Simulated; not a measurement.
# Mn2Sr2Cd2, PBE: a self-consistent calculation at fixed positions

Program: an electronic-structure code (development build), plane waves with its own PAW datasets. The cell is a known structure type with other elements put in, at an estimated volume. It was generated, and needn't be a real material.

## Input

Lengths are in Å, energies in eV and positions fractional. Keys for the starting density, mixing and convergence are left out.

```yaml
crystal:
  lattice:
    - [4.565302, 0.0, 0.0]
    - [0.0, 4.565302, 0.0]
    - [0.0, 0.0, 7.599019]
  atoms:
    - { symbol: Mn, position: [0.75, 0.25, 0.5] }
    - { symbol: Mn, position: [0.25, 0.75, 0.5] }
    - { symbol: Sr, position: [0.25, 0.25, 0.1702] }
    - { symbol: Sr, position: [0.75, 0.75, 0.8298] }
    - { symbol: Cd, position: [0.25, 0.25, 0.7145] }
    - { symbol: Cd, position: [0.75, 0.75, 0.2855] }
kpoints:
  mp_grid: { grid: [4, 4, 3], shift: [0.0, 0.0, 0.5] }
magnetization:
  spin_polarized: false
scf:
  occupations: { method: fermi_dirac, width: 0.01 }
  lower_state_search: "off"
hamiltonian:
  pseudopotentials: { kind: paw }
  xc: pbe
basis:
  ecutwfc: 420
```

## Result

- Free energy: -31390.9769 eV per cell, -5231.8295 eV per atom (its zero depends on the PAW datasets)
- Energy extrapolated to zero smearing: -31390.9730 eV per cell
- Valence electrons: 90
- k-points at the start of the run: 12
- Spin: not polarised

Electrons near each atom are the smooth valence density's integral over a sphere (radii in Å: Mn 1.40, Sr 1.40, Cd 1.40). The spheres may overlap, only waves up to 11 Å⁻¹ are summed, and the values aren't ionic charges.

| Atom | Electrons |
|---|---|
| Mn 1 | 14.10 |
| Mn 2 | 14.10 |
| Sr 3 | 8.03 |
| Sr 4 | 8.03 |
| Cd 5 | 18.86 |
| Cd 6 | 18.86 |

Long-wave Fourier components of the smooth valence density, as its integral over the cell times exp(-iG·r), in electrons:

| h k l | d, Å | Re | Im |
|---|---|---|---|
| 0 0 1 | 7.599 | -28.3 | 0.00 |
| 0 1 1 | 3.913 | 19.9 | 0.00 |
| 0 1 -1 | 3.913 | -19.9 | 0.00 |
| 1 0 1 | 3.913 | 19.9 | 0.00 |
| 1 0 -1 | 3.913 | -19.9 | 0.00 |
| 0 0 2 | 3.800 | -10.8 | 0.00 |
| 1 1 0 | 3.228 | -16.6 | 0.00 |
| 1 -1 0 | 3.228 | 16.6 | 0.00 |
| 1 1 1 | 2.971 | -19.1 | 0.00 |
| 1 1 -1 | 2.971 | -19.1 | 0.00 |
| 1 -1 1 | 2.971 | 19.1 | 0.00 |
| 1 -1 -1 | 2.971 | 19.1 | 0.00 |
| 0 1 2 | 2.920 | -18.8 | 0.00 |
| 0 1 -2 | 2.920 | 18.8 | 0.00 |

This state isn't known to be the ground state.
